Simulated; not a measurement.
# CoGa, a composed functional: a self-consistent calculation at fixed positions

Program: an electronic-structure code (development build), plane waves with its own PAW datasets. The cell matches entry 1540151 of the Crystallography Open Database, at 1.037 times its volume per atom.

## Input

Lengths are in Å, energies in eV and positions fractional. Keys for the starting density, mixing and convergence are left out.

```yaml
crystal:
  lattice:
    - [2.912683, 0.0, 0.0]
    - [0.0, 2.912683, 0.0]
    - [0.0, 0.0, 2.912683]
  atoms:
    - { symbol: Co, position: [0.0, 0.0, 0.0] }
    - { symbol: Ga, position: [0.5, 0.5, 0.5] }
kpoints:
  mp_grid: { grid: [4, 4, 4], shift: [0, 0, 0] }
magnetization:
  spin_polarized: false
scf:
  occupations: { method: cold, width: 0.1834 }
hamiltonian:
  pseudopotentials: { kind: paw }
  xc:
    exchange: pbe
    correlation: pbe
    exx: [{ coeff: 0.271, omega: 1.072 }, { coeff: 0.132 }]
basis:
  ecutwfc: 420
```

## Result

The hybrid ran on the mesh above. Its free energy and density were then corrected to a 6×6×6 mesh, by adding the change that a PBE run showed between the two meshes.

- Free energy: -8907.6187 eV per cell, -4453.8094 eV per atom (its zero depends on the PAW datasets)
- Valence electrons: 30
- k-points at the start of the run: 10
- Spin: not polarised

Electrons near each atom are the smooth valence density's integral over a sphere (radii in Å: Co 1.39, Ga 1.40). The spheres may overlap, only waves up to 11 Å⁻¹ are summed, and the values aren't ionic charges.

| Atom | Electrons |
|---|---|
| Co 1 | 17.15 |
| Ga 2 | 12.57 |

Long-wave Fourier components of the smooth valence density, as its integral over the cell times exp(-iG·r), in electrons:

| h k l | d, Å | Re | Im |
|---|---|---|---|
| 0 0 1 | 2.913 | 3.56 | 0.00 |
| 0 1 0 | 2.913 | 3.56 | 0.00 |
| 1 0 0 | 2.913 | 3.56 | 0.00 |
| 0 1 1 | 2.060 | 16.9 | 0.00 |
| 0 1 -1 | 2.060 | 16.9 | 0.00 |
| 1 0 1 | 2.060 | 16.9 | 0.00 |
| 1 0 -1 | 2.060 | 16.9 | 0.00 |
| 1 1 0 | 2.060 | 16.9 | 0.00 |
| 1 -1 0 | 2.060 | 16.9 | 0.00 |
| 1 1 1 | 1.682 | 2.11 | 0.00 |
| 1 1 -1 | 1.682 | 2.11 | 0.00 |
| 1 -1 1 | 1.682 | 2.11 | 0.00 |
| 1 -1 -1 | 1.682 | 2.11 | 0.00 |
| 0 0 2 | 1.456 | 12.1 | 0.00 |

This state isn't known to be the ground state.
